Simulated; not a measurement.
# Na2Sb2O6, HSE06: a self-consistent calculation at fixed positions

Program: an electronic-structure code (development build), plane waves with its own PAW datasets. The cell is strained, with displaced atoms. It was generated, and needn't be a real material.

## Input

Lengths are in Å, energies in eV and positions fractional. Keys for the starting density, mixing and convergence are left out.

```yaml
crystal:
  lattice:
    - [2.645366, 4.680019, 0.044431]
    - [-2.664365, 4.690987, -0.004165]
    - [0.055017, -3.100375, 5.279537]
  atoms:
    - { symbol: Na, position: [0.619298, 0.65948, 0.919739] }
    - { symbol: Na, position: [0.337464, 0.392908, 0.107352] }
    - { symbol: Sb, position: [0.850837, 0.827025, 0.51353] }
    - { symbol: Sb, position: [0.134632, 0.142326, 0.490635] }
    - { symbol: O, position: [0.830293, 0.062168, 0.316094] }
    - { symbol: O, position: [0.460963, 0.803853, 0.301411] }
    - { symbol: O, position: [0.040378, 0.460471, 0.316228] }
    - { symbol: O, position: [0.155573, 0.977125, 0.670287] }
    - { symbol: O, position: [0.552091, 0.195746, 0.73679] }
    - { symbol: O, position: [0.951366, 0.599058, 0.743368] }
kpoints:
  mp_grid: { grid: [3, 3, 2], shift: [0, 0, 0] }
magnetization:
  spin_polarized: false
scf:
  occupations: { method: fermi_dirac }
hamiltonian:
  pseudopotentials: { kind: paw }
  xc: hse06
basis:
  ecutwfc: 420
```

## Result

The hybrid ran on the mesh above. Its free energy and density were then corrected to a 4×4×4 mesh, by adding the change that a PBE run showed between the two meshes.

- Free energy: -19350.1336 eV per cell, -1935.0134 eV per atom (its zero depends on the PAW datasets)
- Valence electrons: 84
- k-points at the start of the run: 10
- Spin: not polarised

Electrons near each atom are the smooth valence density's integral over a sphere (radii in Å: Na 1.40, Sb 1.40, O 0.95). The spheres may overlap, only waves up to 11 Å⁻¹ are summed, and the values aren't ionic charges.

| Atom | Electrons |
|---|---|
| Na 1 | 8.33 |
| Na 2 | 8.36 |
| Sb 3 | 14.24 |
| Sb 4 | 15.04 |
| O 5 | 6.03 |
| O 6 | 5.78 |
| O 7 | 5.86 |
| O 8 | 6.16 |
| O 9 | 5.65 |
| O 10 | 5.72 |

Long-wave Fourier components of the smooth valence density, as the integral over the cell of the density times exp(-iG·r), in electrons:

| h k l | d, Å | Re | Im |
|---|---|---|---|
| 0 0 1 | 5.292 | -20.4 | -0.19 |
| 1 1 -1 | 4.483 | 2.76 | 2.97 |
| 1 0 0 | 4.452 | 9.96 | 0.34 |
| 0 1 0 | 4.429 | 6.29 | 3.34 |
| 1 1 0 | 4.051 | -11.8 | 0.32 |
| 0 1 -1 | 4.018 | -18.0 | -1.85 |
| 1 0 -1 | 3.952 | -18.2 | -0.48 |
| 1 0 1 | 3.039 | -25.1 | 0.25 |
| 1 1 -2 | 3.015 | -15.2 | -2.27 |
| 0 1 1 | 2.995 | -23.1 | 2.63 |
| 1 2 -1 | 2.697 | 16.5 | 5.40 |
| 2 1 -1 | 2.687 | 13.9 | 5.71 |
| 1 -1 0 | 2.655 | 19.0 | 2.24 |
| 0 0 2 | 2.646 | 1.04 | 2.84 |

This state isn't known to be the ground state.
